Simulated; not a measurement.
# Ga4Se4, PBE: a self-consistent calculation at fixed positions

Program: an electronic-structure code (development build), plane waves with its own PAW datasets. The cell is strained, with displaced atoms. It was generated, and needn't be a real material.

## Input

Lengths are in Å, energies in eV and positions fractional. Keys for the starting density, mixing and convergence are left out.

```yaml
crystal:
  lattice:
    - [3.760624, -0.016256, 0.01318]
    - [-1.89439, 3.277468, -0.057568]
    - [0.05607, -0.250416, 16.210792]
  atoms:
    - { symbol: Ga, position: [0.365722, 0.66549, 0.173284] }
    - { symbol: Ga, position: [0.532577, 0.336769, 0.67816] }
    - { symbol: Ga, position: [0.255517, 0.654908, 0.323998] }
    - { symbol: Ga, position: [0.683253, 0.405183, 0.810411] }
    - { symbol: Se, position: [0.309196, 0.682701, 0.610852] }
    - { symbol: Se, position: [0.603794, 0.251455, 0.086589] }
    - { symbol: Se, position: [0.285798, 0.688852, 0.907493] }
    - { symbol: Se, position: [0.669547, 0.387565, 0.39949] }
kpoints:
  mp_grid: { grid: [6, 6, 2], shift: [0.0, 0.0, 0.0] }
magnetization:
  spin_polarized: false
scf:
  occupations: { method: fermi_dirac }
  lower_state_search: "off"
hamiltonian:
  pseudopotentials: { kind: paw }
  xc: pbe
basis:
  ecutwfc: 420
```

## Result

- Free energy: -37011.1135 eV per cell, -4626.3892 eV per atom (its zero depends on the PAW datasets)
- Energy extrapolated to zero smearing: -37011.1084 eV per cell
- Valence electrons: 116
- k-points at the start of the run: 40
- Spin: not polarised

Electrons near each atom are the smooth valence density's integral over a sphere (radii in Å: Ga 1.40, Se 1.40). The spheres may overlap, only waves up to 11 Å⁻¹ are summed, and the values aren't ionic charges.

| Atom | Electrons |
|---|---|
| Ga 1 | 11.99 |
| Ga 2 | 12.44 |
| Ga 3 | 12.14 |
| Ga 4 | 12.06 |
| Se 5 | 15.18 |
| Se 6 | 14.96 |
| Se 7 | 14.90 |
| Se 8 | 15.10 |

Long-wave Fourier components of the smooth valence density, as its integral over the cell times exp(-iG·r), in electrons:

| h k l | d, Å | Re | Im |
|---|---|---|---|
| 0 0 1 | 16.205 | 1.24 | 1.92 |
| 0 0 2 | 8.102 | -10.3 | -1.36 |
| 0 0 3 | 5.402 | 8.71 | -5.06 |
| 0 0 4 | 4.051 | -46.7 | 1.25 |
| 1 -1 0 | 3.272 | -35.8 | -9.33 |
| 0 1 0 | 3.268 | -40.8 | 4.74 |
| 1 0 0 | 3.248 | -41.1 | -10.8 |
| 0 0 5 | 3.241 | 1.53 | -1.18 |
| 0 1 -1 | 3.223 | 2.85 | 1.67 |
| 1 -1 1 | 3.220 | 3.80 | 7.72 |
| 1 -1 -1 | 3.194 | -14.8 | -2.80 |
| 1 0 -1 | 3.190 | -0.35 | 2.07 |
| 0 1 1 | 3.184 | 9.84 | -4.02 |
| 1 0 1 | 3.179 | -4.27 | -2.18 |

This state isn't known to be the ground state.
